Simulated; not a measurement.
# NaO3La2Ni4Si2, a composed functional: a self-consistent calculation at fixed positions

Program: an electronic-structure code (development build), plane waves with its own PAW datasets. The cell is a stack of two films. It was generated, and needn't be a real material.

## Input

Lengths are in Å, energies in eV and positions fractional. Keys for the starting density, mixing and convergence are left out.

```yaml
crystal:
  lattice:
    - [4.95266, 0.020263, -0.006376]
    - [-1.449031, 3.522212, 0.001594]
    - [-0.015032, -0.000965, 11.747484]
  atoms:
    - { symbol: Na, position: [0.653036, 0.203707, 0.16576] }
    - { symbol: O, position: [0.106804, 0.925958, 0.040565] }
    - { symbol: O, position: [0.216703, 0.52398, 0.217977] }
    - { symbol: O, position: [0.783086, 0.780331, 0.072329] }
    - { symbol: La, position: [0.98161, 0.45207, 0.509313] }
    - { symbol: La, position: [0.113881, 0.013713, 0.856981] }
    - { symbol: Ni, position: [0.533207, 0.718834, 0.420807] }
    - { symbol: Ni, position: [0.723507, 0.343543, 0.785528] }
    - { symbol: Ni, position: [0.431164, 0.157362, 0.575651] }
    - { symbol: Ni, position: [0.538871, 0.77278, 0.936585] }
    - { symbol: Si, position: [0.415005, 0.198716, 0.317859] }
    - { symbol: Si, position: [0.581351, 0.782737, 0.6892] }
kpoints:
  mp_grid: { grid: [4, 5, 2], shift: [0.0, 0.5, 0.0] }
magnetization:
  spin_polarized: false
scf:
  occupations: { method: methfessel_paxton, width: 0.023 }
  lower_state_search: "off"
hamiltonian:
  pseudopotentials: { kind: paw }
  xc: { exchange: { slater: 0.62, pbe: 0.38 }, correlation: pbesol }
basis:
  ecutwfc: 420
```

## Result

- Free energy: -39721.9864 eV per cell, -3310.1655 eV per atom (its zero depends on the PAW datasets)
- Energy extrapolated to zero smearing: -39721.9865 eV per cell
- Valence electrons: 129
- k-points at the start of the run: 22
- Spin: not polarised

Electrons near each atom are the smooth valence density's integral over a sphere (radii in Å: Na 1.40, O 0.95, La 1.40, Ni 1.38, Si 1.40). The spheres may overlap, only waves up to 11 Å⁻¹ are summed, and the values aren't ionic charges.

| Atom | Electrons |
|---|---|
| Na 1 | 8.58 |
| O 2 | 5.54 |
| O 3 | 5.32 |
| O 4 | 5.52 |
| La 5 | 8.29 |
| La 6 | 8.48 |
| Ni 7 | 17.77 |
| Ni 8 | 17.81 |
| Ni 9 | 17.77 |
| Ni 10 | 17.51 |
| Si 11 | 3.19 |
| Si 12 | 3.44 |

Long-wave Fourier components of the smooth valence density, as its integral over the cell times exp(-iG·r), in electrons:

| h k l | d, Å | Re | Im |
|---|---|---|---|
| 0 0 1 | 11.748 | -1.12 | 14.9 |
| 0 0 2 | 5.874 | 16.7 | 10.2 |
| 1 0 0 | 4.588 | -37.9 | 15.3 |
| 1 0 -1 | 4.277 | 21.4 | 12.3 |
| 1 0 1 | 4.270 | 3.73 | 7.56 |
| 0 0 3 | 3.916 | -20.6 | 1.03 |
| 1 0 -2 | 3.620 | -5.90 | -0.76 |
| 1 0 2 | 3.611 | -18.7 | -18.3 |
| 0 1 0 | 3.528 | 2.54 | 3.31 |
| 1 -1 0 | 3.507 | -7.38 | -0.62 |
| 0 1 -1 | 3.379 | -6.01 | 9.84 |
| 0 1 1 | 3.379 | 21.6 | 15.7 |
| 1 -1 -1 | 3.362 | -12.8 | 10.6 |
| 1 -1 1 | 3.359 | 23.2 | -0.57 |

This state isn't known to be the ground state.
